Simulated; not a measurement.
# NdAl3, r2SCAN +U: a self-consistent calculation at fixed positions

Program: an electronic-structure code (development build), plane waves with its own PAW datasets. The cell is a known structure type with other elements put in, at an estimated volume. It was generated, and needn't be a real material.

## Input

Lengths are in Å, energies in eV and positions fractional. Keys for the starting density, mixing and convergence are left out.

```yaml
crystal:
  lattice:
    - [0.0, 3.63111, 3.63111]
    - [3.63111, 0.0, 3.63111]
    - [3.63111, 3.63111, 0.0]
  atoms:
    - { symbol: Nd, position: [0.0, 0.0, 0.0] }
    - { symbol: Al, position: [0.5, 0.5, 0.5] }
    - { symbol: Al, position: [0.25, 0.25, 0.25] }
    - { symbol: Al, position: [0.75, 0.75, 0.75] }
kpoints:
  mp_grid: { grid: [4, 4, 4], shift: [0.0, 0.0, 0.0] }
magnetization:
  spin_polarized: false
scf:
  occupations: { method: fermi_dirac }
hamiltonian:
  pseudopotentials: { kind: paw }
  xc: r2scan
  hubbard:
    projectors: all-electron-ortho-atomic
    sites: [{ species: Nd, l: f, u_eff: 4.4 }]
basis:
  ecutwfc: 500
```

## Result

- Free energy: -8962.5768 eV per cell, -2240.6442 eV per atom (its zero depends on the PAW datasets)
- Energy extrapolated to zero smearing: -8962.5537 eV per cell
- Valence electrons: 23
- k-points at the start of the run: 36 (the crystal's symmetry wasn't imposed)
- Spin: not polarised

Electrons near each atom are the smooth valence density's integral over a sphere (radii in Å: Nd 1.40, Al 1.40). The spheres may overlap, only waves up to 11 Å⁻¹ are summed, and the values aren't ionic charges.

| Atom | Electrons |
|---|---|
| Nd 1 | 11.64 |
| Al 2 | 1.72 |
| Al 3 | 1.84 |
| Al 4 | 1.84 |

Eigenvalues of the Hubbard occupation matrices (for one spin):

- Nd 1 4f: 0.01 0.01 0.01 0.01 0.01 0.88 0.94

Long-wave Fourier components of the smooth valence density, as its integral over the cell times exp(-iG·r), in electrons:

| h k l | d, Å | Re | Im |
|---|---|---|---|
| 0 0 1 | 4.193 | 7.91 | 0.00 |
| 0 1 0 | 4.193 | 7.88 | 0.00 |
| 1 0 0 | 4.193 | 7.88 | 0.00 |
| 1 1 1 | 4.193 | 7.88 | 0.00 |
| 0 1 1 | 3.631 | 7.14 | 0.00 |
| 1 0 1 | 3.631 | 7.14 | 0.00 |
| 1 1 0 | 3.631 | 7.14 | 0.00 |
| 0 1 -1 | 2.568 | 5.67 | 0.00 |
| 1 0 -1 | 2.568 | 5.67 | 0.00 |
| 1 1 2 | 2.568 | 5.67 | 0.00 |
| 1 -1 0 | 2.568 | 5.67 | 0.00 |
| 1 2 1 | 2.568 | 5.67 | 0.00 |
| 2 1 1 | 2.568 | 5.67 | 0.00 |
| 0 1 2 | 2.190 | 4.20 | 0.00 |

This state isn't known to be the ground state.
